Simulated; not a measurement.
# C4Pt2Rb4, r2SCAN: a self-consistent calculation at fixed positions

Program: an electronic-structure code (development build), plane waves with its own PAW datasets. The cell is strained, with displaced atoms. It was generated, and needn't be a real material.

## Input

Lengths are in Å, energies in eV and positions fractional. Keys for the starting density, mixing and convergence are left out.

```yaml
crystal:
  lattice:
    - [5.368227, -0.001018, 0.002261]
    - [-2.682795, 4.651333, 5.220014]
    - [2.687195, -4.654534, 5.225124]
  atoms:
    - { symbol: C, position: [0.993412, 0.188484, 0.187617] }
    - { symbol: C, position: [0.004889, 0.688236, 0.690623] }
    - { symbol: C, position: [0.996234, 0.302943, 0.311565] }
    - { symbol: C, position: [0.00565, 0.814939, 0.812403] }
    - { symbol: Pt, position: [0.989943, 0.000347, 0.007302] }
    - { symbol: Pt, position: [0.001823, 0.503416, 0.497209] }
    - { symbol: Rb, position: [0.329283, 0.966061, 0.300797] }
    - { symbol: Rb, position: [0.338229, 0.470391, 0.803017] }
    - { symbol: Rb, position: [0.660155, 0.525247, 0.187867] }
    - { symbol: Rb, position: [0.667034, 0.026979, 0.698029] }
kpoints:
  mp_grid: { grid: [4, 3, 3], shift: [0.5, 0.0, 0.0] }
magnetization:
  spin_polarized: false
scf:
  occupations: { method: fermi_dirac }
  lower_state_search: "off"
hamiltonian:
  pseudopotentials: { kind: paw }
  xc: r2scan
basis:
  ecutwfc: 500
```

## Result

- Free energy: -39193.7010 eV per cell, -3919.3701 eV per atom (its zero depends on the PAW datasets)
- Energy extrapolated to zero smearing: -39193.7005 eV per cell
- Valence electrons: 88
- k-points at the start of the run: 18
- Spin: not polarised

Electrons near each atom are the smooth valence density's integral over a sphere (radii in Å: C 1.06, Pt 1.40, Rb 1.40). The spheres may overlap, only waves up to 11 Å⁻¹ are summed, and the values aren't ionic charges.

| Atom | Electrons |
|---|---|
| C 1 | 4.44 |
| C 2 | 4.25 |
| C 3 | 4.35 |
| C 4 | 4.25 |
| Pt 5 | 17.37 |
| Pt 6 | 17.27 |
| Rb 7 | 7.48 |
| Rb 8 | 7.48 |
| Rb 9 | 7.48 |
| Rb 10 | 7.48 |

Long-wave Fourier components of the smooth valence density, as the integral over the cell of the density times exp(-iG·r), in electrons:

| h k l | d, Å | Re | Im |
|---|---|---|---|
| 0 0 1 | 6.950 | 0.60 | -0.90 |
| 0 1 0 | 6.946 | 0.20 | 0.34 |
| 0 1 1 | 5.223 | 16.4 | -0.99 |
| 1 0 1 | 4.776 | -0.39 | 0.32 |
| 1 -1 0 | 4.773 | 0.08 | 0.94 |
| 0 1 -1 | 4.652 | 29.8 | 0.21 |
| 1 -1 1 | 4.651 | 30.1 | 0.46 |
| 1 0 0 | 4.649 | 29.6 | 0.65 |
| 0 0 2 | 3.475 | 1.46 | -1.12 |
| 1 0 2 | 3.475 | 35.5 | 0.76 |
| 1 1 1 | 3.473 | 1.66 | -0.68 |
| 0 2 0 | 3.473 | 35.3 | -0.07 |
| 1 -1 -1 | 3.472 | 35.1 | 0.85 |
| 1 -2 0 | 3.471 | 1.18 | 1.78 |

This state isn't known to be the ground state.
